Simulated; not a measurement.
# Se6P2Pt2, PBE with spin-orbit coupling: a self-consistent calculation at fixed positions

Program: an electronic-structure code (development build), plane waves with its own PAW datasets. The cell is a known structure type with other elements put in, at an estimated volume. It was generated, and needn't be a real material.

## Input

Lengths are in Å, energies in eV and positions fractional. Keys for the starting density, mixing and convergence are left out.

```yaml
crystal:
  lattice:
    - [0.0, 7.005273, 0.0]
    - [4.031183, -3.502637, 4.583616]
    - [4.031183, 3.502637, -4.583616]
  atoms:
    - { symbol: Se, position: [0.5, 0.3051, 0.3051] }
    - { symbol: Se, position: [0.5, 0.6949, 0.6949] }
    - { symbol: P, position: [0.3372, 0.3372, 0.6628] }
    - { symbol: P, position: [0.6628, 0.6628, 0.3372] }
    - { symbol: Pt, position: [0.0, 0.7351, 0.7351] }
    - { symbol: Pt, position: [0.0, 0.2649, 0.2649] }
    - { symbol: Se, position: [0.4647, 0.222, 0.778] }
    - { symbol: Se, position: [0.9793, 0.222, 0.778] }
    - { symbol: Se, position: [0.5353, 0.778, 0.222] }
    - { symbol: Se, position: [0.0207, 0.778, 0.222] }
kpoints:
  mp_grid: { grid: [3, 3, 3], shift: [0.0, 0.0, 0.0] }
magnetization:
  noncollinear: true
  spin_orbit: true
scf:
  occupations: { method: fermi_dirac }
hamiltonian:
  pseudopotentials: { kind: paw_fr }
  xc: pbe
basis:
  ecutwfc: 420
```

## Result

- Free energy: -59433.2074 eV per cell, -5943.3207 eV per atom (its zero depends on the PAW datasets)
- Energy extrapolated to zero smearing: -59433.0124 eV per cell
- Valence electrons: 142
- k-points at the start of the run: 8
- Spin: spinor wavefunctions, with every site's spin moment under 0.01 μB

Electrons near each atom are the smooth valence density's integral over a sphere (radii in Å: Se 1.40, P 1.39, Pt 1.40). The spheres may overlap, only waves up to 11 Å⁻¹ are summed, and the values aren't ionic charges.

| Atom | Electrons |
|---|---|
| Se 1 | 15.30 |
| Se 2 | 15.30 |
| P 3 | 5.89 |
| P 4 | 5.89 |
| Pt 5 | 16.39 |
| Pt 6 | 16.39 |
| Se 7 | 15.17 |
| Se 8 | 15.17 |
| Se 9 | 15.17 |
| Se 10 | 15.17 |

Long-wave Fourier components of the smooth valence density, as its integral over the cell times exp(-iG·r), in electrons:

| h k l | d, Å | Re | Im |
|---|---|---|---|
| 0 0 1 | 6.054 | -6.60 | 0.00 |
| 0 1 0 | 6.054 | -6.60 | 0.00 |
| 1 0 0 | 5.566 | -0.47 | 0.00 |
| 1 -1 1 | 5.566 | -0.47 | 0.00 |
| 1 -1 0 | 5.288 | 16.2 | 0.00 |
| 1 0 1 | 5.288 | 16.2 | 0.00 |
| 0 1 -1 | 4.584 | 2.33 | 0.00 |
| 0 1 1 | 4.031 | 10.2 | 0.00 |
| 2 -1 1 | 3.503 | 4.95 | 0.00 |
| 1 0 -1 | 3.464 | 1.68 | 0.00 |
| 1 1 0 | 3.464 | 1.68 | 0.00 |
| 1 -2 1 | 3.464 | 1.68 | 0.00 |
| 1 -1 2 | 3.464 | 1.68 | 0.00 |
| 1 -1 -1 | 3.265 | -6.96 | 0.00 |

This state isn't known to be the ground state.
